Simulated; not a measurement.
# Se2LuCsGe, PBE: a self-consistent calculation at fixed positions

Program: an electronic-structure code (development build), plane waves with its own PAW datasets. The cell is a crystal's, with a point defect. It was generated, and needn't be a real material.

## Input

Lengths are in Å, energies in eV and positions fractional. Keys for the starting density, mixing and convergence are left out.

```yaml
crystal:
  lattice:
    - [4.382076, 0.023432, 0.039925]
    - [-2.170745, 3.781331, 0.003393]
    - [0.062576, -2.477288, 8.229302]
  atoms:
    - { symbol: Se, position: [0.259852, 0.472397, 0.700095] }
    - { symbol: Se, position: [0.778699, 0.54241, 0.313264] }
    - { symbol: Lu, position: [0.529376, 0.010156, 0.500894] }
    - { symbol: Cs, position: [0.973426, 0.970381, 0.985643] }
    - { symbol: Ge, position: [0.865854, 0.703848, 0.645525] }
kpoints:
  mp_grid: { grid: [5, 5, 3], shift: [0.5, 0.5, 0.5] }
magnetization:
  spin_polarized: false
scf:
  occupations: { method: fermi_dirac }
  lower_state_search: "off"
hamiltonian:
  pseudopotentials: { kind: paw }
  xc: pbe
basis:
  ecutwfc: 420
```

## Result

- Free energy: -35638.3369 eV per cell, -7127.6674 eV per atom (its zero depends on the PAW datasets)
- Energy extrapolated to zero smearing: -35638.2900 eV per cell
- Valence electrons: 80
- k-points at the start of the run: 38
- Spin: not polarised

Electrons near each atom are the smooth valence density's integral over a sphere (radii in Å: Se 1.40, Lu 1.40, Cs 1.40, Ge 1.40). The spheres may overlap, only waves up to 11 Å⁻¹ are summed, and the values aren't ionic charges.

| Atom | Electrons |
|---|---|
| Se 1 | 15.22 |
| Se 2 | 15.03 |
| Lu 3 | 22.96 |
| Cs 4 | 6.74 |
| Ge 5 | 13.33 |

Long-wave Fourier components of the smooth valence density, as its integral over the cell times exp(-iG·r), in electrons:

| h k l | d, Å | Re | Im |
|---|---|---|---|
| 0 0 1 | 8.243 | -34.5 | 11.7 |
| 0 0 2 | 4.122 | 2.18 | -8.64 |
| 1 0 0 | 3.779 | -5.95 | 12.3 |
| 0 1 -1 | 3.742 | -1.41 | -2.41 |
| 1 -1 0 | 3.728 | -5.13 | -7.34 |
| 0 1 0 | 3.639 | -3.85 | 10.8 |
| 1 -1 1 | 3.622 | 2.98 | 10.6 |
| 1 0 -1 | 3.620 | 1.56 | -11.7 |
| 1 0 1 | 3.277 | 31.8 | -5.33 |
| 0 1 -2 | 3.215 | 32.7 | -5.36 |
| 1 -1 -1 | 3.209 | 30.9 | -1.92 |
| 0 1 1 | 3.028 | -8.09 | -6.85 |
| 1 -1 2 | 3.016 | -12.2 | -1.84 |
| 1 0 -2 | 2.987 | -9.45 | 6.80 |

This state isn't known to be the ground state.
